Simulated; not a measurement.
# I6Tl2Bi2, PBE0: a self-consistent calculation at fixed positions

Program: an electronic-structure code (development build), plane waves with its own PAW datasets. The cell is a known structure type with other elements put in, then strained and with its atoms displaced. It was generated, and needn't be a real material.

## Input

Lengths are in Å, energies in eV and positions fractional. Keys for the starting density, mixing and convergence are left out.

```yaml
crystal:
  lattice:
    - [4.642395, -0.004031, -0.006261]
    - [2.327684, -7.479794, -0.013136]
    - [0.016052, -0.015941, -11.922425]
  atoms:
    - { symbol: I, position: [0.914156, 0.156901, 0.752686] }
    - { symbol: I, position: [0.084218, 0.848895, 0.253659] }
    - { symbol: Tl, position: [0.252525, 0.501608, 0.755771] }
    - { symbol: Tl, position: [0.739989, 0.492371, 0.249432] }
    - { symbol: I, position: [0.638394, 0.711203, 0.937185] }
    - { symbol: I, position: [0.340214, 0.29371, 0.444887] }
    - { symbol: I, position: [0.356321, 0.280755, 0.055256] }
    - { symbol: I, position: [0.630103, 0.711956, 0.558258] }
    - { symbol: Bi, position: [0.99631, 0.99542, 0.000611] }
    - { symbol: Bi, position: [0.000469, 0.993981, 0.497431] }
kpoints:
  mp_grid: { grid: [2, 1, 1], shift: [0, 0, 0] }
magnetization:
  spin_polarized: false
scf:
  occupations: { method: fermi_dirac }
hamiltonian:
  pseudopotentials: { kind: paw }
  xc: pbe0
basis:
  ecutwfc: 420
```

## Result

The hybrid ran on the mesh above. Its free energy and density were then corrected to a 4×3×2 mesh, by adding the change that a PBE run showed between the two meshes.

- Free energy: -92787.4730 eV per cell, -9278.7473 eV per atom (its zero depends on the PAW datasets)
- Valence electrons: 158
- k-points at the start of the run: 2
- Spin: not polarised

Electrons near each atom are the smooth valence density's integral over a sphere (radii in Å: I 1.40, Tl 1.40, Bi 1.40). The spheres may overlap, only waves up to 11 Å⁻¹ are summed, and the values aren't ionic charges.

| Atom | Electrons |
|---|---|
| I 1 | 15.06 |
| I 2 | 15.07 |
| Tl 3 | 11.12 |
| Tl 4 | 11.11 |
| I 5 | 15.07 |
| I 6 | 15.06 |
| I 7 | 15.06 |
| I 8 | 15.06 |
| Bi 9 | 12.58 |
| Bi 10 | 12.58 |

Long-wave Fourier components of the smooth valence density, as its integral over the cell times exp(-iG·r), in electrons:

| h k l | d, Å | Re | Im |
|---|---|---|---|
| 0 0 1 | 11.922 | 0.21 | 0.75 |
| 0 1 0 | 7.478 | 6.47 | 0.07 |
| 0 1 1 | 6.343 | 3.99 | -2.00 |
| 0 1 -1 | 6.327 | -2.80 | -0.02 |
| 0 0 2 | 5.961 | 17.5 | 2.76 |
| 0 1 2 | 4.667 | 15.6 | -0.43 |
| 0 1 -2 | 4.655 | 17.3 | 0.80 |
| 1 1 0 | 4.436 | 14.2 | -1.21 |
| 1 0 0 | 4.431 | 10.6 | -1.47 |
| 1 1 1 | 4.162 | 6.71 | 0.09 |
| 1 0 1 | 4.156 | -9.51 | 0.14 |
| 1 1 -1 | 4.153 | -7.23 | 1.58 |
| 1 0 -1 | 4.151 | 8.50 | 2.35 |
| 0 0 3 | 3.974 | -1.79 | 0.55 |

This state isn't known to be the ground state.
